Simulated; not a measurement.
# Pr4Pd4Sn4, r2SCAN: a self-consistent calculation at fixed positions

Program: an electronic-structure code (development build), plane waves with its own PAW datasets. The cell is a slab in vacuum. It was generated, and needn't be a real material.

## Input

Lengths are in Å, energies in eV and positions fractional. Keys for the starting density, mixing and convergence are left out.

```yaml
crystal:
  lattice:
    - [8.296685, 0.0, 0.0]
    - [-0.008543, -4.491001, 0.0]
    - [0.0, 0.0, 23.36644257]
  atoms:
    - { symbol: Pr, position: [0.700819, 0.214572, 0.46983987] }
    - { symbol: Pr, position: [0.211847, 0.79374, 0.63623046] }
    - { symbol: Pr, position: [0.810608, 0.235432, 0.6231836] }
    - { symbol: Pr, position: [0.306905, 0.758755, 0.46998041] }
    - { symbol: Pd, position: [0.110843, 0.24346, 0.53425497] }
    - { symbol: Pd, position: [0.595093, 0.746643, 0.57209576] }
    - { symbol: Pd, position: [0.39844, 0.264416, 0.36575492] }
    - { symbol: Pd, position: [0.915337, 0.729659, 0.40242957] }
    - { symbol: Sn, position: [0.424785, 0.267247, 0.56708638] }
    - { symbol: Sn, position: [0.922996, 0.776135, 0.52707169] }
    - { symbol: Sn, position: [0.065542, 0.246397, 0.39716653] }
    - { symbol: Sn, position: [0.593607, 0.749338, 0.36376954] }
kpoints:
  mp_grid: { grid: [2, 4, 1], shift: [0.0, 0.0, 0.0] }
magnetization:
  spin_polarized: false
scf:
  occupations: { method: methfessel_paxton, width: 0.0615 }
  lower_state_search: standard
hamiltonian:
  pseudopotentials: { kind: paw }
  xc: r2scan
efield:
  axis: 3
  dipole_correction: true
basis:
  ecutwfc: 500
```

## Result

- Free energy: -79889.8052 eV per cell, -6657.4838 eV per atom (its zero depends on the PAW datasets)
- Energy extrapolated to zero smearing: -79889.8038 eV per cell
- Valence electrons: 180
- k-points at the start of the run: 6
- Spin: not polarised

Electrons near each atom are the smooth valence density's integral over a sphere (radii in Å: Pr 1.40, Pd 1.40, Sn 1.40). The spheres may overlap, only waves up to 11 Å⁻¹ are summed, and the values aren't ionic charges.

| Atom | Electrons |
|---|---|
| Pr 1 | 10.37 |
| Pr 2 | 10.34 |
| Pr 3 | 10.36 |
| Pr 4 | 10.32 |
| Pd 5 | 17.36 |
| Pd 6 | 17.35 |
| Pd 7 | 17.15 |
| Pd 8 | 17.35 |
| Sn 9 | 12.49 |
| Sn 10 | 12.41 |
| Sn 11 | 12.28 |
| Sn 12 | 12.18 |

Long-wave Fourier components of the smooth valence density, as its integral over the cell times exp(-iG·r), in electrons:

| h k l | d, Å | Re | Im |
|---|---|---|---|
| 0 0 1 | 23.366 | -149 | -9.07 |
| 0 0 2 | 11.683 | 75.2 | 9.17 |
| 1 0 0 | 8.297 | 0.54 | -0.99 |
| 1 0 1 | 7.818 | -3.43 | 3.09 |
| 1 0 -1 | 7.818 | -3.83 | -2.84 |
| 0 0 3 | 7.789 | -0.41 | 2.82 |
| 1 0 2 | 6.764 | 10.1 | 3.13 |
| 1 0 -2 | 6.764 | 10.2 | -0.68 |
| 0 0 4 | 5.842 | -40.1 | -21.7 |
| 1 0 3 | 5.679 | -14.1 | -14.2 |
| 1 0 -3 | 5.679 | -14.1 | 12.9 |
| 1 0 4 | 4.776 | 10.7 | 19.4 |
| 1 0 -4 | 4.776 | 12.8 | -25.0 |
| 0 0 5 | 4.673 | 38.7 | 37.0 |

This state isn't known to be the ground state.
